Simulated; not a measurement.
# GaSe8Mo4, a composed functional: a self-consistent calculation at fixed positions

Program: an electronic-structure code (development build), plane waves with its own PAW datasets. The cell matches entry 8104188 of the Crystallography Open Database, at 0.986 times its volume per atom.

## Input

Lengths are in Å, energies in eV and positions fractional. Keys for the starting density, mixing and convergence are left out.

```yaml
crystal:
  lattice:
    - [0.0, 5.06291329, 5.06291329]
    - [5.06291329, 0.0, 5.06291329]
    - [5.06291329, 5.06291329, 0.0]
  atoms:
    - { symbol: Ga, position: [0.0, 0.0, 0.0] }
    - { symbol: Se, position: [0.136, 0.136, 0.136] }
    - { symbol: Se, position: [0.592, 0.136, 0.136] }
    - { symbol: Se, position: [0.136, 0.136, 0.592] }
    - { symbol: Se, position: [0.136, 0.592, 0.136] }
    - { symbol: Mo, position: [0.3999, 0.3999, 0.3999] }
    - { symbol: Mo, position: [0.8003, 0.3999, 0.3999] }
    - { symbol: Mo, position: [0.3999, 0.3999, 0.8003] }
    - { symbol: Mo, position: [0.3999, 0.8003, 0.3999] }
    - { symbol: Se, position: [0.6377, 0.6377, 0.6377] }
    - { symbol: Se, position: [0.0869, 0.6377, 0.6377] }
    - { symbol: Se, position: [0.6377, 0.6377, 0.0869] }
    - { symbol: Se, position: [0.6377, 0.0869, 0.6377] }
kpoints:
  mp_grid: { grid: [3, 3, 3], shift: [0.0, 0.0, 0.0] }
magnetization:
  spin_polarized: false
scf:
  occupations: { method: fermi_dirac }
  lower_state_search: "off"
hamiltonian:
  pseudopotentials: { kind: paw }
  xc:
    exchange: { pbe: { weight: 1.0, kappa: 0.942, mu: 0.271 } }
    correlation: pbe
basis:
  ecutwfc: 420
```

## Result

- Free energy: -67765.0645 eV per cell, -5212.6973 eV per atom (its zero depends on the PAW datasets)
- Energy extrapolated to zero smearing: -67764.9431 eV per cell
- Valence electrons: 197
- k-points at the start of the run: 4
- Spin: not polarised

Electrons near each atom are the smooth valence density's integral over a sphere (radii in Å: Ga 1.40, Se 1.40, Mo 1.40). The spheres may overlap, only waves up to 11 Å⁻¹ are summed, and the values aren't ionic charges.

| Atom | Electrons |
|---|---|
| Ga 1 | 12.28 |
| Se 2 | 15.17 |
| Se 3 | 15.17 |
| Se 4 | 15.17 |
| Se 5 | 15.17 |
| Mo 6 | 12.86 |
| Mo 7 | 12.86 |
| Mo 8 | 12.86 |
| Mo 9 | 12.86 |
| Se 10 | 15.29 |
| Se 11 | 15.29 |
| Se 12 | 15.29 |
| Se 13 | 15.29 |

Long-wave Fourier components of the smooth valence density, as its integral over the cell times exp(-iG·r), in electrons:

| h k l | d, Å | Re | Im |
|---|---|---|---|
| 0 0 1 | 5.846 | -12.8 | -8.86 |
| 0 1 0 | 5.846 | -12.8 | -8.86 |
| 1 0 0 | 5.846 | -12.8 | -8.86 |
| 1 1 1 | 5.846 | -12.8 | 8.86 |
| 0 1 1 | 5.063 | 8.62 | 0.00 |
| 1 0 1 | 5.063 | 8.62 | 0.00 |
| 1 1 0 | 5.063 | 8.62 | 0.00 |
| 0 1 -1 | 3.580 | 15.4 | 0.00 |
| 1 0 -1 | 3.580 | 15.4 | 0.00 |
| 1 1 2 | 3.580 | 15.4 | 0.00 |
| 1 2 1 | 3.580 | 15.4 | 0.00 |
| 1 -1 0 | 3.580 | 15.4 | 0.00 |
| 2 1 1 | 3.580 | 15.4 | 0.00 |
| 0 1 2 | 3.053 | 15.4 | -10.8 |

This state isn't known to be the ground state.
